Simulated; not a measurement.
# Cu2C2O6, a composed functional: a self-consistent calculation at fixed positions

Program: an electronic-structure code (development build), plane waves with its own PAW datasets. The cell is a known structure type with other elements put in, at an estimated volume. It was generated, and needn't be a real material.

## Input

Lengths are in Å, energies in eV and positions fractional. Keys for the starting density, mixing and convergence are left out.

```yaml
crystal:
  lattice:
    - [4.77618327, 0.0, 0.0]
    - [-2.38809214, 4.13629713, 0.0]
    - [0.0, -2.75752774, 5.21747732]
  atoms:
    - { symbol: Cu, position: [0.0, 0.0, 0.0] }
    - { symbol: Cu, position: [0.5, 0.0, 0.5] }
    - { symbol: C, position: [0.25, 0.5, 0.75] }
    - { symbol: C, position: [0.75, 0.5, 0.25] }
    - { symbol: O, position: [0.5195, 0.5, 0.75] }
    - { symbol: O, position: [0.25, 0.7695, 0.75] }
    - { symbol: O, position: [0.9805, 0.2305, 0.75] }
    - { symbol: O, position: [0.4805, 0.5, 0.25] }
    - { symbol: O, position: [0.75, 0.2305, 0.25] }
    - { symbol: O, position: [0.0195, 0.7695, 0.25] }
kpoints:
  mp_grid: { grid: [5, 5, 4], shift: [0.0, 0.0, 0.0] }
magnetization:
  spin_polarized: false
scf:
  occupations: { method: fermi_dirac, width: 0.0395 }
  lower_state_search: "off"
hamiltonian:
  pseudopotentials: { kind: paw }
  xc: { exchange: r2scan, correlation: pbesol }
basis:
  ecutwfc: 500
```

## Result

- Free energy: -17191.0772 eV per cell, -1719.1077 eV per atom (its zero depends on the PAW datasets)
- Energy extrapolated to zero smearing: -17191.0587 eV per cell
- Valence electrons: 82
- k-points at the start of the run: 33
- Spin: not polarised

Electrons near each atom are the smooth valence density's integral over a sphere (radii in Å: Cu 1.40, C 1.06, O 0.95). The spheres may overlap, only waves up to 11 Å⁻¹ are summed, and the values aren't ionic charges.

| Atom | Electrons |
|---|---|
| Cu 1 | 18.18 |
| Cu 2 | 18.18 |
| C 3 | 5.92 |
| C 4 | 5.92 |
| O 5 | 5.95 |
| O 6 | 5.95 |
| O 7 | 5.95 |
| O 8 | 5.95 |
| O 9 | 5.95 |
| O 10 | 5.95 |

Long-wave Fourier components of the smooth valence density, as the integral over the cell of the density times exp(-iG·r), in electrons:

| h k l | d, Å | Re | Im |
|---|---|---|---|
| 1 0 -1 | 3.657 | 18.9 | 0.00 |
| 1 -1 1 | 3.657 | 18.9 | 0.00 |
| 0 1 0 | 3.657 | 18.9 | 0.00 |
| 1 -1 -1 | 2.843 | 38.4 | 0.00 |
| 0 1 -2 | 2.843 | 38.4 | 0.00 |
| 1 0 1 | 2.843 | 38.4 | 0.00 |
| 0 0 2 | 2.609 | -0.50 | 0.00 |
| 1 1 -1 | 2.388 | 19.6 | 0.00 |
| 2 -1 0 | 2.388 | 19.6 | 0.00 |
| 1 -2 1 | 2.388 | 19.6 | 0.00 |
| 1 1 -2 | 2.171 | -15.0 | 0.00 |
| 1 -2 0 | 2.171 | -15.0 | 0.00 |
| 1 -2 2 | 2.171 | 15.0 | 0.00 |
| 2 -1 1 | 2.171 | -15.0 | 0.00 |

This state isn't known to be the ground state.
